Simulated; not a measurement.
# Pb2Si2Zr2, a composed functional: a self-consistent calculation at fixed positions

Program: an electronic-structure code (development build), plane waves with its own PAW datasets. The cell is a known structure type with other elements put in, at an estimated volume. It was generated, and needn't be a real material.

## Input

Lengths are in Å, energies in eV and positions fractional. Keys for the starting density, mixing and convergence are left out.

```yaml
crystal:
  lattice:
    - [4.450066, 0.0, 0.0]
    - [0.0, 4.450066, 0.0]
    - [0.0, 0.0, 7.941242]
  atoms:
    - { symbol: Pb, position: [0.75, 0.25, 0.0] }
    - { symbol: Pb, position: [0.25, 0.75, 0.0] }
    - { symbol: Si, position: [0.25, 0.25, 0.223] }
    - { symbol: Si, position: [0.75, 0.75, 0.777] }
    - { symbol: Zr, position: [0.25, 0.25, 0.622] }
    - { symbol: Zr, position: [0.75, 0.75, 0.378] }
kpoints:
  mp_grid: { grid: [4, 4, 3], shift: [0.5, 0.5, 0.5] }
magnetization:
  spin_polarized: false
scf:
  occupations: { method: fermi_dirac }
  lower_state_search: "off"
hamiltonian:
  pseudopotentials: { kind: paw }
  xc:
    exchange: { pbe: { weight: 1.0, kappa: 1.055, mu: 0.1744 } }
    correlation: lyp
basis:
  ecutwfc: 420
```

## Result

- Free energy: -33203.6061 eV per cell, -5533.9344 eV per atom (its zero depends on the PAW datasets)
- Energy extrapolated to zero smearing: -33203.5289 eV per cell
- Valence electrons: 60
- k-points at the start of the run: 6
- Spin: not polarised

Electrons near each atom are the smooth valence density's integral over a sphere (radii in Å: Pb 1.40, Si 1.40, Zr 1.40). The spheres may overlap, only waves up to 11 Å⁻¹ are summed, and the values aren't ionic charges.

| Atom | Electrons |
|---|---|
| Pb 1 | 12.20 |
| Pb 2 | 12.20 |
| Si 3 | 3.13 |
| Si 4 | 3.13 |
| Zr 5 | 9.70 |
| Zr 6 | 9.70 |

Long-wave Fourier components of the smooth valence density, as its integral over the cell times exp(-iG·r), in electrons:

| h k l | d, Å | Re | Im |
|---|---|---|---|
| 0 0 1 | 7.941 | 10.9 | 0.00 |
| 0 0 2 | 3.971 | 16.1 | 0.00 |
| 0 1 1 | 3.882 | 6.59 | 0.00 |
| 0 1 -1 | 3.882 | -6.59 | 0.00 |
| 1 0 1 | 3.882 | 6.59 | 0.00 |
| 1 0 -1 | 3.882 | -6.59 | 0.00 |
| 1 1 0 | 3.147 | 1.08 | 0.00 |
| 1 -1 0 | 3.147 | -1.08 | 0.00 |
| 0 1 2 | 2.963 | -12.2 | 0.00 |
| 0 1 -2 | 2.963 | 12.2 | 0.00 |
| 1 0 2 | 2.963 | -12.2 | 0.00 |
| 1 0 -2 | 2.963 | 12.2 | 0.00 |
| 1 1 1 | 2.925 | 22.4 | 0.00 |
| 1 1 -1 | 2.925 | 22.4 | 0.00 |

This state isn't known to be the ground state.
